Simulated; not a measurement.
# K4O6Te2, PBE: a self-consistent calculation at fixed positions

Program: an electronic-structure code (development build), plane waves with its own PAW datasets. The cell is strained, with displaced atoms. It was generated, and needn't be a real material. It carries a charge of +2 e.

## Input

Lengths are in Å, energies in eV and positions fractional. Keys for the starting density, mixing and convergence are left out.

```yaml
crystal:
  lattice:
    - [3.195291, 5.591135, -0.1423]
    - [-3.150029, 5.565003, -0.177821]
    - [0.039991, -0.208075, 7.154671]
  atoms:
    - { symbol: K, position: [0.988544, 0.999206, 0.991209] }
    - { symbol: O, position: [0.255076, 0.115364, 0.262843] }
    - { symbol: O, position: [0.619838, 0.272479, 0.264151] }
    - { symbol: O, position: [0.101728, 0.62001, 0.25646] }
    - { symbol: O, position: [0.72982, 0.902847, 0.734677] }
    - { symbol: O, position: [0.380608, 0.740052, 0.732568] }
    - { symbol: O, position: [0.891032, 0.38492, 0.738543] }
    - { symbol: K, position: [0.337157, 0.322449, 0.631396] }
    - { symbol: K, position: [0.665505, 0.667942, 0.391745] }
    - { symbol: Te, position: [0.317035, 0.339007, 0.145697] }
    - { symbol: Te, position: [0.658037, 0.67502, 0.857747] }
    - { symbol: K, position: [0.998422, 0.002818, 0.507412] }
kpoints:
  mp_grid: { grid: [3, 4, 3], shift: [0.0, 0.0, 0.5] }
magnetization:
  spin_polarized: false
scf:
  occupations: { method: fermi_dirac }
  lower_state_search: "off"
hamiltonian:
  pseudopotentials: { kind: paw }
  xc: pbe
total_charge: 2
basis:
  ecutwfc: 420
```

## Result

- Free energy: -23525.7239 eV per cell, -1960.4770 eV per atom (its zero depends on the PAW datasets)
- Energy extrapolated to zero smearing: -23525.5315 eV per cell
- Valence electrons: 102
- k-points at the start of the run: 19
- Spin: not polarised

Electrons near each atom are the smooth valence density's integral over a sphere (radii in Å: K 1.40, O 0.95, Te 1.40). The spheres may overlap, only waves up to 11 Å⁻¹ are summed, and the values aren't ionic charges.

| Atom | Electrons |
|---|---|
| K 1 | 7.82 |
| O 2 | 5.55 |
| O 3 | 5.52 |
| O 4 | 5.67 |
| O 5 | 5.51 |
| O 6 | 5.64 |
| O 7 | 5.59 |
| K 8 | 7.80 |
| K 9 | 7.80 |
| Te 10 | 14.75 |
| Te 11 | 14.65 |
| K 12 | 7.82 |

Long-wave Fourier components of the smooth valence density, as the integral over the cell of the density times exp(-iG·r), in electrons:

| h k l | d, Å | Re | Im |
|---|---|---|---|
| 0 0 1 | 7.145 | 3.03 | 1.41 |
| 1 1 0 | 5.571 | -7.77 | -0.44 |
| 1 0 0 | 5.534 | -5.51 | -0.12 |
| 0 1 0 | 5.493 | -5.56 | -0.04 |
| 1 1 -1 | 4.522 | -20.7 | 0.37 |
| 0 1 -1 | 4.438 | 15.3 | -1.89 |
| 1 0 -1 | 4.415 | 16.7 | 0.94 |
| 1 0 1 | 4.336 | -19.9 | -2.27 |
| 0 1 1 | 4.276 | -20.6 | 2.19 |
| 1 1 1 | 4.275 | 14.7 | 1.60 |
| 0 0 2 | 3.573 | -21.9 | -0.59 |
| 2 1 0 | 3.217 | 29.5 | 3.41 |
| 1 2 0 | 3.193 | 31.9 | 0.92 |
| 1 -1 0 | 3.172 | 30.6 | 2.44 |

This state isn't known to be the ground state.
